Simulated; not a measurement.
# Hg4Ni2, r2SCAN: a self-consistent calculation at fixed positions

Program: an electronic-structure code (development build), plane waves with its own PAW datasets. The cell is a known structure type with other elements put in, then strained and with its atoms displaced. It was generated, and needn't be a real material.

## Input

Lengths are in Å, energies in eV and positions fractional. Keys for the starting density, mixing and convergence are left out.

```yaml
crystal:
  lattice:
    - [-0.120771, -0.067661, 5.43243]
    - [3.354774, -3.483919, 2.682334]
    - [3.628683, 3.637057, -2.836422]
  atoms:
    - { symbol: Hg, position: [0.655478, 0.497484, 0.862558] }
    - { symbol: Hg, position: [0.179024, 0.177952, 0.51654] }
    - { symbol: Hg, position: [0.321654, 0.489096, 0.116168] }
    - { symbol: Hg, position: [0.850189, 0.769689, 0.466263] }
    - { symbol: Ni, position: [0.271405, 0.988665, 0.010302] }
    - { symbol: Ni, position: [0.77509, 0.995273, 0.046844] }
kpoints:
  mp_grid: { grid: [4, 4, 4], shift: [0.0, 0.0, 0.5] }
magnetization:
  spin_polarized: false
scf:
  occupations: { method: gaussian, width: 0.0191 }
  lower_state_search: "off"
hamiltonian:
  pseudopotentials: { kind: paw }
  xc: r2scan
basis:
  ecutwfc: 500
```

## Result

- Free energy: -66999.7225 eV per cell, -11166.6204 eV per atom (its zero depends on the PAW datasets)
- Energy extrapolated to zero smearing: -66999.7223 eV per cell
- Valence electrons: 116
- k-points at the start of the run: 32
- Spin: not polarised

Electrons near each atom are the smooth valence density's integral over a sphere (radii in Å: Hg 1.40, Ni 1.38). The spheres may overlap, only waves up to 11 Å⁻¹ are summed, and the values aren't ionic charges.

| Atom | Electrons |
|---|---|
| Hg 1 | 18.54 |
| Hg 2 | 18.53 |
| Hg 3 | 18.56 |
| Hg 4 | 18.53 |
| Ni 5 | 17.26 |
| Ni 6 | 17.28 |

Long-wave Fourier components of the smooth valence density, as its integral over the cell times exp(-iG·r), in electrons:

| h k l | d, Å | Re | Im |
|---|---|---|---|
| 0 0 1 | 5.066 | 22.0 | -5.98 |
| 0 1 0 | 4.854 | 8.39 | 1.76 |
| 1 0 -1 | 4.376 | -14.7 | 2.88 |
| 1 1 -1 | 4.349 | 5.54 | -0.34 |
| 1 0 0 | 4.252 | 0.75 | -2.63 |
| 1 1 0 | 4.196 | -5.31 | 0.05 |
| 0 1 -1 | 3.523 | -2.91 | 5.79 |
| 0 1 1 | 3.487 | 5.08 | -6.70 |
| 1 1 -2 | 2.808 | -35.8 | -0.59 |
| 1 0 -2 | 2.806 | 32.5 | -6.02 |
| 2 1 -1 | 2.714 | 19.3 | 2.60 |
| 1 0 1 | 2.709 | -27.3 | -3.79 |
| 1 -1 -1 | 2.707 | -28.7 | 6.65 |
| 1 2 -1 | 2.688 | 26.9 | 4.39 |

This state isn't known to be the ground state.
